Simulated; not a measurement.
# YNb6In6, r2SCAN: a self-consistent calculation at fixed positions

Program: an electronic-structure code (development build), plane waves with its own PAW datasets. The cell is disordered. It was generated, and needn't be a real material.

## Input

Lengths are in Å, energies in eV and positions fractional. Keys for the starting density, mixing and convergence are left out.

```yaml
crystal:
  lattice:
    - [6.894281, 1.724827, -1.39032]
    - [0.344086, 6.372697, -1.268988]
    - [-0.67906, 0.104256, 7.162983]
  atoms:
    - { symbol: "Y", position: [0.424724, 0.048986, 0.529844] }
    - { symbol: Nb, position: [0.099161, 0.610577, 0.283261] }
    - { symbol: Nb, position: [0.319382, 0.699032, 0.693354] }
    - { symbol: Nb, position: [0.922951, 0.330563, 0.422379] }
    - { symbol: Nb, position: [0.004316, 0.642654, 0.860759] }
    - { symbol: Nb, position: [0.888181, 0.940738, 0.558632] }
    - { symbol: Nb, position: [0.665337, 0.70053, 0.050128] }
    - { symbol: In, position: [0.468894, 0.346001, 0.919492] }
    - { symbol: In, position: [0.89537, 0.088374, 0.042508] }
    - { symbol: In, position: [0.509952, 0.578413, 0.324318] }
    - { symbol: In, position: [0.606215, 0.135601, 0.236692] }
    - { symbol: In, position: [0.150804, 0.177939, 0.806703] }
    - { symbol: In, position: [0.743527, 0.369339, 0.738733] }
kpoints:
  mp_grid: { grid: [3, 3, 3], shift: [0.5, 0.5, 0.0] }
magnetization:
  spin_polarized: false
scf:
  occupations: { method: fermi_dirac }
  lower_state_search: "off"
hamiltonian:
  pseudopotentials: { kind: paw }
  xc: r2scan
basis:
  ecutwfc: 500
```

## Result

- Free energy: -64903.9979 eV per cell, -4992.6152 eV per atom (its zero depends on the PAW datasets)
- Energy extrapolated to zero smearing: -64903.7873 eV per cell
- Valence electrons: 167
- k-points at the start of the run: 14
- Spin: not polarised

Electrons near each atom are the smooth valence density's integral over a sphere (radii in Å: Y 1.40, Nb 1.40, In 1.40). The spheres may overlap, only waves up to 11 Å⁻¹ are summed, and the values aren't ionic charges.

| Atom | Electrons |
|---|---|
| Y 1 | 8.86 |
| Nb 2 | 11.10 |
| Nb 3 | 11.20 |
| Nb 4 | 11.22 |
| Nb 5 | 11.21 |
| Nb 6 | 11.27 |
| Nb 7 | 11.16 |
| In 8 | 11.78 |
| In 9 | 11.57 |
| In 10 | 11.69 |
| In 11 | 11.83 |
| In 12 | 11.71 |
| In 13 | 11.83 |

Long-wave Fourier components of the smooth valence density, as its integral over the cell times exp(-iG·r), in electrons:

| h k l | d, Å | Re | Im |
|---|---|---|---|
| 0 0 1 | 6.875 | 2.17 | 8.24 |
| 1 0 0 | 6.667 | 3.98 | 15.7 |
| 0 1 0 | 6.128 | -10.7 | -8.34 |
| 1 0 -1 | 5.469 | -15.5 | -3.40 |
| 1 1 0 | 5.335 | 17.5 | 6.29 |
| 1 1 -1 | 4.934 | -13.3 | 3.54 |
| 0 1 -1 | 4.835 | -10.7 | -3.26 |
| 0 1 1 | 4.353 | -0.63 | -1.30 |
| 1 0 1 | 4.308 | 11.1 | 15.8 |
| 1 -1 0 | 3.981 | -4.29 | 2.70 |
| 1 1 1 | 3.739 | 7.42 | 10.9 |
| 1 -1 -1 | 3.557 | 5.55 | -11.0 |
| 2 1 -1 | 3.443 | 3.86 | 1.26 |
| 0 0 2 | 3.437 | -8.78 | 12.7 |

This state isn't known to be the ground state.
